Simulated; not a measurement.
# Ta2O5, PBE: a self-consistent calculation at fixed positions

Program: an electronic-structure code (development build), plane waves with its own PAW datasets. The cell is strained, with displaced atoms. It was generated, and needn't be a real material.

## Input

Lengths are in Å, energies in eV and positions fractional. Keys for the starting density, mixing and convergence are left out.

```yaml
crystal:
  lattice:
    - [2.70360651, 2.43657292, 0.01519729]
    - [2.66611499, -2.39488394, -0.02030917]
    - [1.88422591, -0.02742938, -5.71252977]
  atoms:
    - { symbol: Ta, position: [0.21824723, 0.2199578, 0.72816248] }
    - { symbol: Ta, position: [0.78118319, 0.78731354, 0.26705467] }
    - { symbol: O, position: [0.35330179, 0.02771128, 0.06480924] }
    - { symbol: O, position: [0.97939486, 0.64899751, 0.93103036] }
    - { symbol: O, position: [0.76930025, 0.41361403, 0.6736639] }
    - { symbol: O, position: [0.59063238, 0.22555314, 0.32599842] }
    - { symbol: O, position: [0.19299718, 0.8002921, 0.50118646] }
kpoints:
  mp_grid: { grid: [5, 5, 3], shift: [0.0, 0.0, 0.5] }
magnetization:
  spin_polarized: false
scf:
  occupations: { method: fermi_dirac, width: 0.0314 }
  lower_state_search: "off"
hamiltonian:
  pseudopotentials: { kind: paw }
  xc: pbe
basis:
  ecutwfc: 420
```

## Result

- Free energy: -22703.0192 eV per cell, -3243.2885 eV per atom (its zero depends on the PAW datasets)
- Energy extrapolated to zero smearing: -22703.0192 eV per cell
- Valence electrons: 56
- k-points at the start of the run: 38
- Spin: not polarised

Electrons near each atom are the smooth valence density's integral over a sphere (radii in Å: Ta 1.40, O 0.95). The spheres may overlap, only waves up to 11 Å⁻¹ are summed, and the values aren't ionic charges.

| Atom | Electrons |
|---|---|
| Ta 1 | 11.58 |
| Ta 2 | 11.67 |
| O 3 | 5.68 |
| O 4 | 5.68 |
| O 5 | 5.88 |
| O 6 | 5.93 |
| O 7 | 5.73 |

Long-wave Fourier components of the smooth valence density, as its integral over the cell times exp(-iG·r), in electrons:

| h k l | d, Å | Re | Im |
|---|---|---|---|
| 0 0 1 | 5.710 | -2.90 | 0.14 |
| 1 0 0 | 3.541 | 3.03 | -0.36 |
| 0 1 0 | 3.473 | 3.10 | 0.34 |
| 1 0 1 | 3.335 | 11.4 | 5.62 |
| 0 1 1 | 3.316 | 11.2 | -5.91 |
| 0 0 2 | 2.855 | -6.52 | -0.28 |
| 1 0 -1 | 2.763 | -7.03 | -8.05 |
| 0 1 -1 | 2.709 | -6.28 | 8.29 |
| 1 1 1 | 2.659 | -1.19 | -0.02 |
| 1 1 0 | 2.549 | -7.93 | 0.56 |
| 0 1 2 | 2.498 | -2.02 | 7.54 |
| 1 0 2 | 2.489 | -1.83 | -7.69 |
| 1 -1 0 | 2.415 | -1.70 | -14.6 |
| 1 1 2 | 2.293 | -3.56 | 0.15 |

This state isn't known to be the ground state.
